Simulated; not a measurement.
# Sr4Co4Al2, LDA: a self-consistent calculation at fixed positions

Program: an electronic-structure code (development build), plane waves with its own PAW datasets. The cell is a known structure type with other elements put in, then strained and with its atoms displaced. It was generated, and needn't be a real material.

## Input

Lengths are in Å, energies in eV and positions fractional. Keys for the starting density, mixing and convergence are left out.

```yaml
crystal:
  lattice:
    - [-5.021935, -0.112719, 2.953165]
    - [4.930932, 0.02506, 2.79635]
    - [0.057572, 7.502907, 2.761752]
  atoms:
    - { symbol: Sr, position: [0.309253, 0.64424, 0.096141] }
    - { symbol: Sr, position: [0.721492, 0.391044, 0.899482] }
    - { symbol: Sr, position: [0.38978, 0.546421, 0.598685] }
    - { symbol: Sr, position: [0.150427, 0.978314, 0.397112] }
    - { symbol: Co, position: [0.754577, 0.068437, 0.244398] }
    - { symbol: Co, position: [0.311161, 0.982794, 0.757589] }
    - { symbol: Co, position: [0.821727, 0.997728, 0.749369] }
    - { symbol: Co, position: [0.738087, 0.557608, 0.261518] }
    - { symbol: Al, position: [0.0007, 0.000334, 0.99614] }
    - { symbol: Al, position: [0.748719, 0.238881, 0.49686] }
kpoints:
  mp_grid: { grid: [4, 4, 3], shift: [0.5, 0.5, 0.5] }
magnetization:
  spin_polarized: false
scf:
  occupations: { method: gaussian, width: 0.1089 }
  lower_state_search: "off"
hamiltonian:
  pseudopotentials: { kind: paw }
  xc: lda
basis:
  ecutwfc: 420
```

## Result

- Free energy: -35052.6795 eV per cell, -3505.2680 eV per atom (its zero depends on the PAW datasets)
- Energy extrapolated to zero smearing: -35052.6390 eV per cell
- Valence electrons: 114
- k-points at the start of the run: 24
- Spin: not polarised

Electrons near each atom are the smooth valence density's integral over a sphere (radii in Å: Sr 1.40, Co 1.39, Al 1.40). The spheres may overlap, only waves up to 11 Å⁻¹ are summed, and the values aren't ionic charges.

| Atom | Electrons |
|---|---|
| Sr 1 | 8.17 |
| Sr 2 | 8.16 |
| Sr 3 | 8.17 |
| Sr 4 | 8.16 |
| Co 5 | 16.55 |
| Co 6 | 16.51 |
| Co 7 | 16.56 |
| Co 8 | 16.53 |
| Al 9 | 2.27 |
| Al 10 | 2.29 |

Long-wave Fourier components of the smooth valence density, as its integral over the cell times exp(-iG·r), in electrons:

| h k l | d, Å | Re | Im |
|---|---|---|---|
| 0 0 1 | 7.542 | 0.26 | 0.07 |
| 1 -1 0 | 4.973 | 0.34 | 0.06 |
| 1 0 0 | 4.841 | -3.26 | 21.6 |
| 1 0 1 | 4.727 | 21.3 | 2.20 |
| 0 1 0 | 4.685 | 21.8 | 3.29 |
| 0 1 1 | 4.652 | -2.01 | 21.2 |
| 1 -1 -1 | 4.204 | -8.88 | 1.34 |
| 1 -1 1 | 4.102 | -8.85 | 0.38 |
| 0 0 2 | 3.771 | -46.3 | 2.61 |
| 1 0 -1 | 3.633 | -21.7 | 7.11 |
| 0 1 -1 | 3.534 | -5.08 | -21.3 |
| 1 0 2 | 3.492 | -9.60 | -21.0 |
| 0 1 2 | 3.492 | -21.6 | 7.42 |
| 1 -1 -2 | 3.044 | -19.3 | -0.37 |

This state isn't known to be the ground state.
